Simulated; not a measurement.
# LiSr2F3, HSE06: a self-consistent calculation at fixed positions

Program: an electronic-structure code (development build), plane waves with its own PAW datasets. The cell is a known structure type with other elements put in, at an estimated volume. It was generated, and needn't be a real material.

## Input

Lengths are in Å, energies in eV and positions fractional. Keys for the starting density, mixing and convergence are left out.

```yaml
crystal:
  lattice:
    - [0.0, 4.108472, 0.0]
    - [3.646266, 0.0, 0.0]
    - [1.823133, 2.054236, -6.624294]
  atoms:
    - { symbol: Li, position: [0.5, 0.0, 0.0] }
    - { symbol: Sr, position: [0.14752, 0.64752, 0.70496] }
    - { symbol: Sr, position: [0.85248, 0.35248, 0.29504] }
    - { symbol: F, position: [0.34021, 0.84021, 0.31958] }
    - { symbol: F, position: [0.65979, 0.15979, 0.68042] }
    - { symbol: F, position: [0.0, 0.0, 0.0] }
kpoints:
  mp_grid: { grid: [3, 4, 2], shift: [0, 0, 0] }
magnetization:
  spin_polarized: false
scf:
  occupations: { method: fermi_dirac }
hamiltonian:
  pseudopotentials: { kind: paw }
  xc: hse06
basis:
  ecutwfc: 420
```

## Result

The hybrid ran on the mesh above. Its free energy and density were then corrected to a 5×5×3 mesh, by adding the change that a PBE run showed between the two meshes.

- Free energy: -9729.5288 eV per cell, -1621.5881 eV per atom (its zero depends on the PAW datasets)
- Valence electrons: 44
- k-points at the start of the run: 14
- Spin: not polarised

Electrons near each atom are the smooth valence density's integral over a sphere (radii in Å: Li 1.40, Sr 1.40, F 0.96). The spheres may overlap, only waves up to 11 Å⁻¹ are summed, and the values aren't ionic charges.

| Atom | Electrons |
|---|---|
| Li 1 | 3.05 |
| Sr 2 | 8.03 |
| Sr 3 | 8.03 |
| F 4 | 6.72 |
| F 5 | 6.72 |
| F 6 | 6.74 |

Long-wave Fourier components of the smooth valence density, as its integral over the cell times exp(-iG·r), in electrons:

| h k l | d, Å | Re | Im |
|---|---|---|---|
| 0 0 1 | 6.624 | -0.73 | 0.00 |
| 1 0 0 | 3.924 | 4.43 | 0.00 |
| 1 0 1 | 3.924 | 4.43 | 0.00 |
| 0 1 0 | 3.516 | 7.50 | 0.00 |
| 0 1 1 | 3.516 | 7.50 | 0.00 |
| 0 0 2 | 3.312 | -8.21 | 0.00 |
| 1 0 2 | 3.008 | 5.90 | 0.00 |
| 1 0 -1 | 3.008 | 5.91 | 0.00 |
| 0 1 2 | 2.812 | 4.50 | 0.00 |
| 0 1 -1 | 2.812 | 4.51 | 0.00 |
| 1 1 1 | 2.727 | -15.1 | 0.00 |
| 1 -1 0 | 2.727 | -15.1 | 0.00 |
| 1 1 0 | 2.522 | 9.67 | 0.00 |
| 1 1 2 | 2.522 | 9.68 | 0.00 |

This state isn't known to be the ground state.
